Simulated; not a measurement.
# RhK2O6H4Ni3Sn3Sr3, r2SCAN: a self-consistent calculation at fixed positions

Program: an electronic-structure code (development build), plane waves with its own PAW datasets. The cell is a stack of two films. It was generated, and needn't be a real material.

## Input

Lengths are in Å, energies in eV and positions fractional. Keys for the starting density, mixing and convergence are left out.

```yaml
crystal:
  lattice:
    - [5.13345, 0.165952, -0.026145]
    - [-2.412665, 4.566228, -0.054663]
    - [-0.080584, -0.224887, 15.414175]
  atoms:
    - { symbol: Rh, position: [0.859461, 0.231373, 0.1912] }
    - { symbol: K, position: [0.544429, 0.596945, 0.09697] }
    - { symbol: K, position: [0.175274, 0.862456, 0.290042] }
    - { symbol: O, position: [0.990165, 0.501995, 0.120309] }
    - { symbol: O, position: [0.723809, 0.959688, 0.261584] }
    - { symbol: O, position: [0.176803, 0.369837, 0.288426] }
    - { symbol: O, position: [0.674249, 0.362418, 0.288627] }
    - { symbol: O, position: [0.543587, 0.104802, 0.093883] }
    - { symbol: O, position: [0.038476, 0.096328, 0.095172] }
    - { symbol: H, position: [0.331148, 0.425026, 0.335715] }
    - { symbol: H, position: [0.581186, 0.42856, 0.335556] }
    - { symbol: H, position: [0.388251, 0.036998, 0.048049] }
    - { symbol: H, position: [0.135421, 0.039432, 0.048062] }
    - { symbol: Ni, position: [0.442961, 0.111657, 0.555469] }
    - { symbol: Ni, position: [0.775252, 0.773652, 0.738022] }
    - { symbol: Ni, position: [0.104919, 0.436847, 0.922211] }
    - { symbol: Sn, position: [0.111309, 0.445266, 0.506535] }
    - { symbol: Sn, position: [0.443271, 0.111779, 0.690659] }
    - { symbol: Sn, position: [0.780096, 0.774474, 0.876597] }
    - { symbol: Sr, position: [0.770456, 0.774543, 0.46209] }
    - { symbol: Sr, position: [0.105697, 0.440249, 0.64658] }
    - { symbol: Sr, position: [0.441284, 0.107999, 0.831567] }
kpoints:
  mp_grid: { grid: [4, 4, 2], shift: [0.5, 0.0, 0.5] }
magnetization:
  spin_polarized: false
scf:
  occupations: { method: gaussian, width: 0.1767 }
  lower_state_search: "off"
hamiltonian:
  pseudopotentials: { kind: paw }
  xc: r2scan
basis:
  ecutwfc: 500
```

## Result

- Free energy: -59269.4945 eV per cell, -2694.0679 eV per atom (its zero depends on the PAW datasets)
- Energy extrapolated to zero smearing: -59269.3688 eV per cell
- Valence electrons: 201
- k-points at the start of the run: 16
- Spin: not polarised

Electrons near each atom are the smooth valence density's integral over a sphere (radii in Å: Rh 1.40, K 1.40, O 0.95, H 0.66, Ni 1.38, Sn 1.40, Sr 1.40). The spheres may overlap, only waves up to 11 Å⁻¹ are summed, and the values aren't ionic charges.

| Atom | Electrons |
|---|---|
| Rh 1 | 17.70 |
| K 2 | 7.93 |
| K 3 | 7.94 |
| O 4 | 5.70 |
| O 5 | 5.73 |
| O 6 | 5.81 |
| O 7 | 5.82 |
| O 8 | 5.83 |
| O 9 | 5.82 |
| H 10 | 0.98 |
| H 11 | 1.00 |
| H 12 | 0.99 |
| H 13 | 0.99 |
| Ni 14 | 17.76 |
| Ni 15 | 17.66 |
| Ni 16 | 17.02 |
| Sn 17 | 12.70 |
| Sn 18 | 13.07 |
| Sn 19 | 12.50 |
| Sr 20 | 8.06 |
| Sr 21 | 8.53 |
| Sr 22 | 8.52 |

Long-wave Fourier components of the smooth valence density, as its integral over the cell times exp(-iG·r), in electrons:

| h k l | d, Å | Re | Im |
|---|---|---|---|
| 0 0 1 | 15.409 | 1.18 | 9.26 |
| 0 0 2 | 7.704 | -16.4 | -17.5 |
| 0 0 3 | 5.136 | -22.0 | 18.7 |
| 0 1 0 | 4.640 | 1.44 | -19.2 |
| 1 0 0 | 4.615 | 8.52 | 10.9 |
| 0 1 -1 | 4.479 | 9.71 | -2.56 |
| 1 0 -1 | 4.449 | 11.9 | 26.7 |
| 0 1 1 | 4.409 | -27.7 | 9.73 |
| 1 0 1 | 4.395 | 19.8 | -2.48 |
| 1 -1 0 | 4.367 | -8.85 | 8.57 |
| 1 -1 1 | 4.208 | 22.0 | 31.7 |
| 1 -1 -1 | 4.196 | -9.38 | 3.30 |
| 0 1 -2 | 4.026 | 7.64 | 7.12 |
| 1 0 -2 | 3.999 | 2.06 | -40.4 |

This state isn't known to be the ground state.
